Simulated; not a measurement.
# MnCo, PBE: a self-consistent calculation at fixed positions

Program: an electronic-structure code (development build), plane waves with its own PAW datasets. The cell is a known structure type with other elements put in, at an estimated volume. It was generated, and needn't be a real material.

## Input

Lengths are in Å, energies in eV and positions fractional. Keys for the starting density, mixing and convergence are left out.

```yaml
crystal:
  lattice:
    - [2.63080764, 0.0, 0.0]
    - [-1.31540382, 2.27834625, 0.0]
    - [0.0, 0.0, 4.26190838]
  atoms:
    - { symbol: Mn, position: [0.333333333, 0.666666667, 0.25], spin: 3.6, spin_axis: [0.0, 0.0, 1.0] }
    - { symbol: Co, position: [0.666666667, 0.333333333, 0.75], spin: 2.4, spin_axis: [0.94747, 0.0, 0.31984] }
kpoints:
  mp_grid: { grid: [8, 8, 4], shift: [0.0, 0.0, 0.0] }
magnetization:
  noncollinear: true
  spin_orbit: false
scf:
  occupations: { method: fermi_dirac, width: 0.0659 }
hamiltonian:
  pseudopotentials: { kind: paw }
  xc: pbe
basis:
  ecutwfc: 420
```

## Result

The moments were held by a constraint that the input above leaves out: spin_locking {"lock_directions": true}.

- Free energy: -9024.3452 eV per cell, -4512.1726 eV per atom (its zero depends on the PAW datasets)
- Energy extrapolated to zero smearing: -9024.3225 eV per cell
- Valence electrons: 32
- k-points at the start of the run: 30
- Spin: spinor wavefunctions
- Total spin moment of the cell: about (1.1, 0.0, 0.4) μB

Electrons near each atom are the smooth valence density's integral over a sphere (radii in Å: Mn 1.40, Co 1.39). The spheres may overlap, only waves up to 11 Å⁻¹ are summed, and the values aren't ionic charges. The spin moments are the program's own, under a smooth weight round each atom that overlaps its neighbours', so an atom can show some of a neighbour's spin and they needn't add up to the total.

| Atom | Electrons | Spin moment (x, y, z), μB |
|---|---|---|
| Mn 1 | 14.65 | 0.00, 0.00, 0.00 |
| Co 2 | 16.65 | 1.10, 0.00, 0.37 |

Long-wave Fourier components of the smooth valence density, as its integral over the cell times exp(-iG·r), in electrons:

| h k l | d, Å | Re | Im |
|---|---|---|---|
| 0 0 1 | 4.262 | 0.00 | 2.14 |
| 0 1 0 | 2.278 | -9.48 | -1.87 |
| 1 0 0 | 2.278 | -9.48 | 1.87 |
| 1 -1 0 | 2.278 | -9.48 | -1.87 |
| 0 0 2 | 2.131 | -17.9 | 0.00 |
| 0 1 1 | 2.009 | 14.7 | -1.05 |
| 0 1 -1 | 2.009 | -14.7 | 1.05 |
| 1 0 1 | 2.009 | -14.7 | -1.05 |
| 1 0 -1 | 2.009 | 14.7 | 1.05 |
| 1 -1 1 | 2.009 | 14.7 | -1.05 |
| 1 -1 -1 | 2.009 | -14.7 | 1.05 |
| 0 1 2 | 1.556 | 6.45 | 1.66 |
| 0 1 -2 | 1.556 | 6.45 | 1.66 |
| 1 0 2 | 1.556 | 6.45 | -1.66 |
